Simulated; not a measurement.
# C4O7Rb4, r2SCAN: a self-consistent calculation at fixed positions

Program: an electronic-structure code (development build), plane waves with its own PAW datasets. The cell is a crystal's, with a point defect. It was generated, and needn't be a real material.

## Input

Lengths are in Å, energies in eV and positions fractional. Keys for the starting density, mixing and convergence are left out.

```yaml
crystal:
  lattice:
    - [11.375718, 0.021963, 0.026946]
    - [0.012248, 6.338893, 0.003303]
    - [0.008646, 0.001901, 3.66645]
  atoms:
    - { symbol: C, position: [0.436787, 0.067507, 0.003807] }
    - { symbol: C, position: [0.55918, 0.94111, 0.994503] }
    - { symbol: C, position: [0.937827, 0.439449, 0.994533] }
    - { symbol: C, position: [0.061912, 0.567166, 0.005517] }
    - { symbol: O, position: [0.454402, 0.260913, 0.002898] }
    - { symbol: O, position: [0.547636, 0.740979, 0.998358] }
    - { symbol: O, position: [0.949861, 0.24359, 0.002802] }
    - { symbol: O, position: [0.046224, 0.763322, 0.005467] }
    - { symbol: O, position: [0.349384, 0.970976, 0.001094] }
    - { symbol: O, position: [0.849079, 0.528028, 0.999861] }
    - { symbol: O, position: [0.151132, 0.471061, 0.998514] }
    - { symbol: Rb, position: [0.348986, 0.595156, 0.495313] }
    - { symbol: Rb, position: [0.653356, 0.401244, 0.4887] }
    - { symbol: Rb, position: [0.847538, 0.907577, 0.504657] }
    - { symbol: Rb, position: [0.152268, 0.095326, 0.499333] }
kpoints:
  mp_grid: { grid: [2, 3, 5], shift: [0.5, 0.0, 0.0] }
magnetization:
  spin_polarized: false
scf:
  occupations: { method: fermi_dirac, width: 0.0571 }
  lower_state_search: "off"
hamiltonian:
  pseudopotentials: { kind: paw }
  xc: r2scan
basis:
  ecutwfc: 500
```

## Result

- Free energy: -18100.7361 eV per cell, -1206.7157 eV per atom (its zero depends on the PAW datasets)
- Energy extrapolated to zero smearing: -18100.7359 eV per cell
- Valence electrons: 94
- k-points at the start of the run: 15
- Spin: not polarised

Electrons near each atom are the smooth valence density's integral over a sphere (radii in Å: C 1.06, O 0.95, Rb 1.40). The spheres may overlap, only waves up to 11 Å⁻¹ are summed, and the values aren't ionic charges.

| Atom | Electrons |
|---|---|
| C 1 | 6.05 |
| C 2 | 4.46 |
| C 3 | 6.08 |
| C 4 | 5.90 |
| O 5 | 6.00 |
| O 6 | 5.90 |
| O 7 | 6.00 |
| O 8 | 5.99 |
| O 9 | 6.13 |
| O 10 | 6.17 |
| O 11 | 6.11 |
| Rb 12 | 7.46 |
| Rb 13 | 7.46 |
| Rb 14 | 7.46 |
| Rb 15 | 7.46 |

Long-wave Fourier components of the smooth valence density, as its integral over the cell times exp(-iG·r), in electrons:

| h k l | d, Å | Re | Im |
|---|---|---|---|
| 1 0 0 | 11.376 | 3.29 | -4.57 |
| 0 1 0 | 6.339 | -5.22 | 0.68 |
| 2 0 0 | 5.688 | 13.3 | 5.42 |
| 1 1 0 | 5.546 | -6.80 | -4.70 |
| 1 -1 0 | 5.528 | -5.81 | -3.99 |
| 2 1 0 | 4.242 | 1.35 | 4.26 |
| 2 -1 0 | 4.225 | 2.06 | 4.49 |
| 3 0 0 | 3.792 | -4.94 | -1.23 |
| 0 0 1 | 3.666 | 25.2 | -0.63 |
| 1 0 1 | 3.494 | 2.51 | -3.61 |
| 1 0 -1 | 3.485 | 2.82 | -3.93 |
| 3 1 0 | 3.260 | -3.71 | 0.17 |
| 3 -1 0 | 3.249 | -3.78 | -2.43 |
| 0 1 1 | 3.175 | -4.72 | 1.30 |

This state isn't known to be the ground state.
